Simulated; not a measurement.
# Ni2Nd2Ga3, r2SCAN: a self-consistent calculation at fixed positions

Program: an electronic-structure code (development build), plane waves with its own PAW datasets. The cell is a crystal's, with a point defect. It was generated, and needn't be a real material.

## Input

Lengths are in Å, energies in eV and positions fractional. Keys for the starting density, mixing and convergence are left out.

```yaml
crystal:
  lattice:
    - [4.180198, -0.023658, 0.036532]
    - [2.139661, -8.822791, 0.086223]
    - [-0.036018, 0.031982, -4.040014]
  atoms:
    - { symbol: Ni, position: [0.451093, 0.170007, 0.47172] }
    - { symbol: Ni, position: [0.560309, 0.85161, 0.449212] }
    - { symbol: Nd, position: [0.139208, 0.712188, 0.949913] }
    - { symbol: Nd, position: [0.807204, 0.285362, 0.037939] }
    - { symbol: Ga, position: [0.271362, 0.408456, 0.494252] }
    - { symbol: Ga, position: [0.684912, 0.575021, 0.602301] }
    - { symbol: Ga, position: [0.424756, 0.02846, 0.098023] }
kpoints:
  mp_grid: { grid: [5, 2, 5], shift: [0.0, 0.0, 0.5] }
magnetization:
  spin_polarized: false
scf:
  occupations: { method: fermi_dirac }
  lower_state_search: standard
hamiltonian:
  pseudopotentials: { kind: paw }
  xc: r2scan
basis:
  ecutwfc: 500
```

## Result

- Free energy: -37746.9275 eV per cell, -5392.4182 eV per atom (its zero depends on the PAW datasets)
- Energy extrapolated to zero smearing: -37746.5462 eV per cell
- Valence electrons: 103
- k-points at the start of the run: 26
- Spin: not polarised

Electrons near each atom are the smooth valence density's integral over a sphere (radii in Å: Ni 1.38, Nd 1.40, Ga 1.40). The spheres may overlap, only waves up to 11 Å⁻¹ are summed, and the values aren't ionic charges.

| Atom | Electrons |
|---|---|
| Ni 1 | 18.14 |
| Ni 2 | 17.62 |
| Nd 3 | 11.53 |
| Nd 4 | 11.58 |
| Ga 5 | 12.47 |
| Ga 6 | 12.28 |
| Ga 7 | 12.65 |

Long-wave Fourier components of the smooth valence density, as its integral over the cell times exp(-iG·r), in electrons:

| h k l | d, Å | Re | Im |
|---|---|---|---|
| 0 1 0 | 8.810 | 3.73 | -4.63 |
| 0 2 0 | 4.405 | -9.02 | -1.16 |
| 1 1 0 | 4.077 | -26.7 | 0.75 |
| 1 0 0 | 4.057 | -35.1 | -3.00 |
| 0 0 1 | 4.039 | -23.0 | -7.06 |
| 0 1 -1 | 3.693 | 11.6 | 16.8 |
| 0 1 1 | 3.650 | -2.30 | -13.4 |
| 1 2 0 | 3.423 | -6.20 | -0.60 |
| 1 -1 0 | 3.388 | -14.4 | -7.20 |
| 0 2 -1 | 3.000 | -7.94 | -6.56 |
| 0 2 1 | 2.954 | 5.32 | -5.77 |
| 0 3 0 | 2.937 | -10.3 | 1.08 |
| 1 1 -1 | 2.900 | 24.9 | -14.1 |
| 1 0 -1 | 2.882 | 31.6 | -10.0 |

This state isn't known to be the ground state.
